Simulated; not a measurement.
# Zr4P8, r2SCAN: a self-consistent calculation at fixed positions

Program: an electronic-structure code (development build), plane waves with its own PAW datasets. The cell is a known structure type with other elements put in, then strained and with its atoms displaced. It was generated, and needn't be a real material.

## Input

Lengths are in Å, energies in eV and positions fractional. Keys for the starting density, mixing and convergence are left out.

```yaml
crystal:
  lattice:
    - [8.77187, 0.181399, 0.309321]
    - [0.136667, 6.853814, -0.046143]
    - [0.126408, -0.025029, 3.563018]
  atoms:
    - { symbol: Zr, position: [0.828907, 0.208809, 0.270464] }
    - { symbol: Zr, position: [0.147922, 0.782229, 0.737358] }
    - { symbol: Zr, position: [0.341507, 0.253875, 0.833389] }
    - { symbol: Zr, position: [0.688295, 0.698032, 0.301248] }
    - { symbol: P, position: [0.125539, 0.09876, 0.20479] }
    - { symbol: P, position: [0.832377, 0.895085, 0.730543] }
    - { symbol: P, position: [0.651065, 0.402298, 0.74361] }
    - { symbol: P, position: [0.32744, 0.597541, 0.282478] }
    - { symbol: P, position: [0.5563, 0.117519, 0.320285] }
    - { symbol: P, position: [0.46619, 0.833066, 0.797566] }
    - { symbol: P, position: [0.078302, 0.355438, 0.78419] }
    - { symbol: P, position: [0.969071, 0.646437, 0.285464] }
kpoints:
  mp_grid: { grid: [2, 3, 5], shift: [0.0, 0.0, 0.0] }
magnetization:
  spin_polarized: false
scf:
  occupations: { method: fermi_dirac }
  lower_state_search: "off"
hamiltonian:
  pseudopotentials: { kind: paw }
  xc: r2scan
basis:
  ecutwfc: 500
```

## Result

- Free energy: -22862.3047 eV per cell, -1905.1921 eV per atom (its zero depends on the PAW datasets)
- Energy extrapolated to zero smearing: -22862.2562 eV per cell
- Valence electrons: 88
- k-points at the start of the run: 16
- Spin: not polarised

Electrons near each atom are the smooth valence density's integral over a sphere (radii in Å: Zr 1.40, P 1.39). The spheres may overlap, only waves up to 11 Å⁻¹ are summed, and the values aren't ionic charges.

| Atom | Electrons |
|---|---|
| Zr 1 | 10.08 |
| Zr 2 | 10.18 |
| Zr 3 | 10.12 |
| Zr 4 | 10.20 |
| P 5 | 4.77 |
| P 6 | 4.74 |
| P 7 | 4.68 |
| P 8 | 4.54 |
| P 9 | 4.58 |
| P 10 | 4.41 |
| P 11 | 4.62 |
| P 12 | 4.74 |

Long-wave Fourier components of the smooth valence density, as its integral over the cell times exp(-iG·r), in electrons:

| h k l | d, Å | Re | Im |
|---|---|---|---|
| 1 0 0 | 8.750 | 2.09 | 1.57 |
| 0 1 0 | 6.849 | 1.07 | 0.58 |
| 1 1 0 | 5.505 | 0.72 | 2.19 |
| 1 -1 0 | 5.288 | 2.75 | -2.54 |
| 2 0 0 | 4.375 | -10.9 | -2.27 |
| 2 1 0 | 3.758 | 15.8 | 1.80 |
| 2 -1 0 | 3.620 | -12.7 | 1.34 |
| 0 0 1 | 3.556 | -0.74 | -0.28 |
| 0 2 0 | 3.424 | -23.6 | -4.77 |
| 1 0 1 | 3.379 | 16.3 | -7.37 |
| 1 2 0 | 3.235 | 3.56 | 1.46 |
| 1 0 -1 | 3.216 | -17.4 | -5.10 |
| 0 1 -1 | 3.177 | 1.53 | -6.07 |
| 1 -2 0 | 3.145 | -5.45 | 0.19 |

This state isn't known to be the ground state.
